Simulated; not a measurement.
# Cr3AlB4Ca2Ti2N4, r2SCAN: a self-consistent calculation at fixed positions

Program: an electronic-structure code (development build), plane waves with its own PAW datasets. The cell is a stack of two films. It was generated, and needn't be a real material.

## Input

Lengths are in Å, energies in eV and positions fractional. Keys for the starting density, mixing and convergence are left out.

```yaml
crystal:
  lattice:
    - [3.386189, -0.03179, 0.033348]
    - [-0.075221, 8.017495, 0.085943]
    - [0.079276, 0.086343, 7.962728]
  atoms:
    - { symbol: Cr, position: [0.25949, 0.006563, 0.266975] }
    - { symbol: Cr, position: [0.225205, 0.296233, 0.097155] }
    - { symbol: Cr, position: [0.239563, 0.717259, 0.100046] }
    - { symbol: Al, position: [0.73802, 0.510192, 0.261669] }
    - { symbol: B, position: [0.828921, 0.082092, 0.089816] }
    - { symbol: B, position: [0.754429, 0.893764, 0.066225] }
    - { symbol: B, position: [0.789506, 0.235245, 0.27653] }
    - { symbol: B, position: [0.719753, 0.766405, 0.266204] }
    - { symbol: Ca, position: [0.584021, 0.220002, 0.814029] }
    - { symbol: Ca, position: [0.113445, 0.530203, 0.545821] }
    - { symbol: Ti, position: [0.603777, 0.784045, 0.814153] }
    - { symbol: Ti, position: [0.147126, 0.976833, 0.549077] }
    - { symbol: "N", position: [0.636001, 0.857009, 0.537839] }
    - { symbol: "N", position: [0.098131, 0.904372, 0.796249] }
    - { symbol: "N", position: [0.627588, 0.548419, 0.833423] }
    - { symbol: "N", position: [0.129245, 0.222919, 0.565085] }
kpoints:
  mp_grid: { grid: [5, 3, 3], shift: [0.5, 0.0, 0.5] }
magnetization:
  spin_polarized: false
scf:
  occupations: { method: fermi_dirac }
  lower_state_search: "off"
hamiltonian:
  pseudopotentials: { kind: paw }
  xc: r2scan
basis:
  ecutwfc: 500
```

## Result

- Free energy: -21502.7082 eV per cell, -1343.9193 eV per atom (its zero depends on the PAW datasets)
- Energy extrapolated to zero smearing: -21502.5404 eV per cell
- Valence electrons: 121
- k-points at the start of the run: 23
- Spin: not polarised

Electrons near each atom are the smooth valence density's integral over a sphere (radii in Å: Cr 1.40, Al 1.40, B 1.15, Ca 1.40, Ti 1.40, N 1.02). The spheres may overlap, only waves up to 11 Å⁻¹ are summed, and the values aren't ionic charges.

| Atom | Electrons |
|---|---|
| Cr 1 | 13.52 |
| Cr 2 | 13.43 |
| Cr 3 | 13.54 |
| Al 4 | 2.45 |
| B 5 | 3.19 |
| B 6 | 3.23 |
| B 7 | 2.62 |
| B 8 | 2.79 |
| Ca 9 | 8.54 |
| Ca 10 | 8.49 |
| Ti 11 | 11.80 |
| Ti 12 | 11.85 |
| N 13 | 4.87 |
| N 14 | 4.93 |
| N 15 | 4.66 |
| N 16 | 4.67 |

Long-wave Fourier components of the smooth valence density, as its integral over the cell times exp(-iG·r), in electrons:

| h k l | d, Å | Re | Im |
|---|---|---|---|
| 0 1 0 | 8.015 | 18.5 | 8.53 |
| 0 0 1 | 7.960 | 7.29 | -2.51 |
| 0 1 1 | 5.711 | -13.1 | -3.51 |
| 0 1 -1 | 5.587 | -2.25 | 4.95 |
| 0 2 0 | 4.008 | -9.03 | 5.93 |
| 0 0 2 | 3.980 | -3.32 | -17.1 |
| 0 2 1 | 3.611 | -29.8 | -4.18 |
| 0 1 2 | 3.596 | -11.3 | 0.85 |
| 0 2 -1 | 3.549 | -23.2 | 3.18 |
| 0 1 -2 | 3.534 | -5.20 | -3.47 |
| 1 0 0 | 3.385 | 0.96 | -25.0 |
| 1 -1 0 | 3.140 | 6.03 | -2.10 |
| 1 0 1 | 3.138 | -30.8 | -7.18 |
| 1 1 0 | 3.097 | -3.40 | -11.2 |

This state isn't known to be the ground state.
